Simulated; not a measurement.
# Rb2B2H8, PBE: a self-consistent calculation at fixed positions

Program: an electronic-structure code (development build), plane waves with its own PAW datasets. The cell matches entry 4315653 of the Crystallography Open Database, at 1.003 times its volume per atom.

## Input

Lengths are in Å, energies in eV and positions fractional. Keys for the starting density, mixing and convergence are left out.

```yaml
crystal:
  lattice:
    - [5.618266, 0.0, 0.0]
    - [0.0, 5.618266, 0.0]
    - [0.0, 0.0, 4.093179]
  atoms:
    - { symbol: Rb, position: [0.25, 0.25, 0.3463] }
    - { symbol: Rb, position: [0.75, 0.75, 0.6537] }
    - { symbol: B, position: [0.25, 0.75, 0.0] }
    - { symbol: B, position: [0.75, 0.25, 0.0] }
    - { symbol: H, position: [0.4266, 0.75, 0.1742] }
    - { symbol: H, position: [0.75, 0.4266, 0.1742] }
    - { symbol: H, position: [0.0734, 0.75, 0.1742] }
    - { symbol: H, position: [0.75, 0.0734, 0.1742] }
    - { symbol: H, position: [0.9266, 0.25, 0.8258] }
    - { symbol: H, position: [0.25, 0.5734, 0.8258] }
    - { symbol: H, position: [0.5734, 0.25, 0.8258] }
    - { symbol: H, position: [0.25, 0.9266, 0.8258] }
kpoints:
  mp_grid: { grid: [3, 3, 5], shift: [0.5, 0.5, 0.5] }
magnetization:
  spin_polarized: false
scf:
  occupations: { method: fermi_dirac }
  lower_state_search: "off"
hamiltonian:
  pseudopotentials: { kind: paw }
  xc: pbe
basis:
  ecutwfc: 420
```

## Result

- Free energy: -6977.6509 eV per cell, -581.4709 eV per atom (its zero depends on the PAW datasets)
- Energy extrapolated to zero smearing: -6977.6509 eV per cell
- Valence electrons: 32
- k-points at the start of the run: 9
- Spin: not polarised

Electrons near each atom are the smooth valence density's integral over a sphere (radii in Å: Rb 1.40, B 1.15, H 0.66). The spheres may overlap, only waves up to 11 Å⁻¹ are summed, and the values aren't ionic charges.

| Atom | Electrons |
|---|---|
| Rb 1 | 7.48 |
| Rb 2 | 7.48 |
| B 3 | 3.59 |
| B 4 | 3.59 |
| H 5 | 0.79 |
| H 6 | 0.79 |
| H 7 | 0.79 |
| H 8 | 0.79 |
| H 9 | 0.79 |
| H 10 | 0.79 |
| H 11 | 0.79 |
| H 12 | 0.79 |

Long-wave Fourier components of the smooth valence density, as its integral over the cell times exp(-iG·r), in electrons:

| h k l | d, Å | Re | Im |
|---|---|---|---|
| 0 0 1 | 4.093 | 0.86 | 0.00 |
| 1 1 0 | 3.973 | -4.05 | 0.00 |
| 1 -1 0 | 3.973 | 4.05 | 0.00 |
| 0 1 1 | 3.308 | -6.22 | 0.00 |
| 0 1 -1 | 3.308 | 6.22 | 0.00 |
| 1 0 1 | 3.308 | -6.22 | 0.00 |
| 1 0 -1 | 3.308 | 6.22 | 0.00 |
| 1 1 1 | 2.851 | 8.21 | 0.00 |
| 1 1 -1 | 2.851 | 8.21 | 0.00 |
| 1 -1 1 | 2.851 | -8.21 | 0.00 |
| 1 -1 -1 | 2.851 | -8.21 | 0.00 |
| 0 2 0 | 2.809 | -11.3 | 0.00 |
| 2 0 0 | 2.809 | -11.3 | 0.00 |
| 0 2 1 | 2.316 | 1.12 | 0.00 |

This state isn't known to be the ground state.
